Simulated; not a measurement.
# Lu4P4O16, r2SCAN: a self-consistent calculation at fixed positions

Program: an electronic-structure code (development build), plane waves with its own PAW datasets. The cell is a slab in vacuum. It was generated, and needn't be a real material.

## Input

Lengths are in Å, energies in eV and positions fractional. Keys for the starting density, mixing and convergence are left out.

```yaml
crystal:
  lattice:
    - [5.603956, 0.0, 0.0]
    - [-1.622027, -5.483596, 0.0]
    - [0.0, 0.0, 24.50095288]
  atoms:
    - { symbol: Lu, position: [0.391218, 0.646726, 0.47950243] }
    - { symbol: Lu, position: [0.96993, 0.071597, 0.65307472] }
    - { symbol: Lu, position: [0.195972, 0.803766, 0.34692528] }
    - { symbol: Lu, position: [0.79024, 0.240127, 0.51950067] }
    - { symbol: P, position: [0.000434, 0.020778, 0.43215941] }
    - { symbol: P, position: [0.569603, 0.455166, 0.61015499] }
    - { symbol: P, position: [0.58999, 0.409148, 0.38957153] }
    - { symbol: P, position: [0.180206, 0.846139, 0.56396563] }
    - { symbol: O, position: [0.158336, 0.848646, 0.43662206] }
    - { symbol: O, position: [0.739952, 0.291085, 0.61246843] }
    - { symbol: O, position: [0.488114, 0.164398, 0.36067901] }
    - { symbol: O, position: [0.064025, 0.59356, 0.53648194] }
    - { symbol: O, position: [0.94907, 0.060473, 0.37263505] }
    - { symbol: O, position: [0.548376, 0.492255, 0.55183451] }
    - { symbol: O, position: [0.83343, 0.52208, 0.36093621] }
    - { symbol: O, position: [0.4251, 0.953487, 0.5399599] }
    - { symbol: O, position: [0.422929, 0.577576, 0.38627205] }
    - { symbol: O, position: [0.012555, 0.01512, 0.56142893] }
    - { symbol: O, position: [0.747856, 0.91539, 0.46026812] }
    - { symbol: O, position: [0.312482, 0.35159, 0.63752603] }
    - { symbol: O, position: [0.626151, 0.376568, 0.447854] }
    - { symbol: O, position: [0.209737, 0.814417, 0.6229946] }
    - { symbol: O, position: [0.093886, 0.271806, 0.46082256] }
    - { symbol: O, position: [0.686434, 0.707005, 0.63716228] }
kpoints:
  mp_grid: { grid: [4, 4, 1], shift: [0.5, 0.5, 0.0] }
magnetization:
  spin_polarized: false
scf:
  occupations: { method: fermi_dirac }
  lower_state_search: "off"
hamiltonian:
  pseudopotentials: { kind: paw }
  xc: r2scan
efield:
  axis: 3
  dipole_correction: true
basis:
  ecutwfc: 500
```

## Result

- Free energy: -71137.0707 eV per cell, -2964.0446 eV per atom (its zero depends on the PAW datasets)
- Energy extrapolated to zero smearing: -71137.0707 eV per cell
- Valence electrons: 216
- k-points at the start of the run: 8
- Spin: not polarised

Electrons near each atom are the smooth valence density's integral over a sphere (radii in Å: Lu 1.40, P 1.39, O 0.95). The spheres may overlap, only waves up to 11 Å⁻¹ are summed, and the values aren't ionic charges.

| Atom | Electrons |
|---|---|
| Lu 1 | 23.03 |
| Lu 2 | 22.83 |
| Lu 3 | 22.82 |
| Lu 4 | 23.06 |
| P 5 | 10.14 |
| P 6 | 10.24 |
| P 7 | 10.52 |
| P 8 | 10.64 |
| O 9 | 6.03 |
| O 10 | 5.99 |
| O 11 | 5.93 |
| O 12 | 5.98 |
| O 13 | 5.91 |
| O 14 | 6.08 |
| O 15 | 5.97 |
| O 16 | 6.08 |
| O 17 | 5.99 |
| O 18 | 5.99 |
| O 19 | 6.00 |
| O 20 | 5.93 |
| O 21 | 6.07 |
| O 22 | 5.99 |
| O 23 | 5.98 |
| O 24 | 5.91 |

Long-wave Fourier components of the smooth valence density, as its integral over the cell times exp(-iG·r), in electrons:

| h k l | d, Å | Re | Im |
|---|---|---|---|
| 0 0 1 | 24.501 | -173 | -0.68 |
| 0 0 2 | 12.251 | 75.0 | 0.68 |
| 0 0 3 | 8.167 | 9.65 | 0.00 |
| 0 0 4 | 6.125 | -31.1 | -0.68 |
| 0 1 0 | 5.484 | 11.3 | 5.12 |
| 1 0 0 | 5.374 | 14.0 | -6.58 |
| 0 1 1 | 5.351 | 19.3 | 7.12 |
| 0 1 -1 | 5.351 | -25.0 | -10.7 |
| 1 0 1 | 5.249 | -23.0 | 12.8 |
| 1 0 -1 | 5.249 | 13.6 | -9.94 |
| 0 1 2 | 5.005 | -42.0 | -16.1 |
| 0 1 -2 | 5.005 | 12.6 | 5.69 |
| 1 0 2 | 4.921 | 8.08 | -4.93 |
| 1 0 -2 | 4.921 | -37.6 | 23.6 |

This state isn't known to be the ground state.
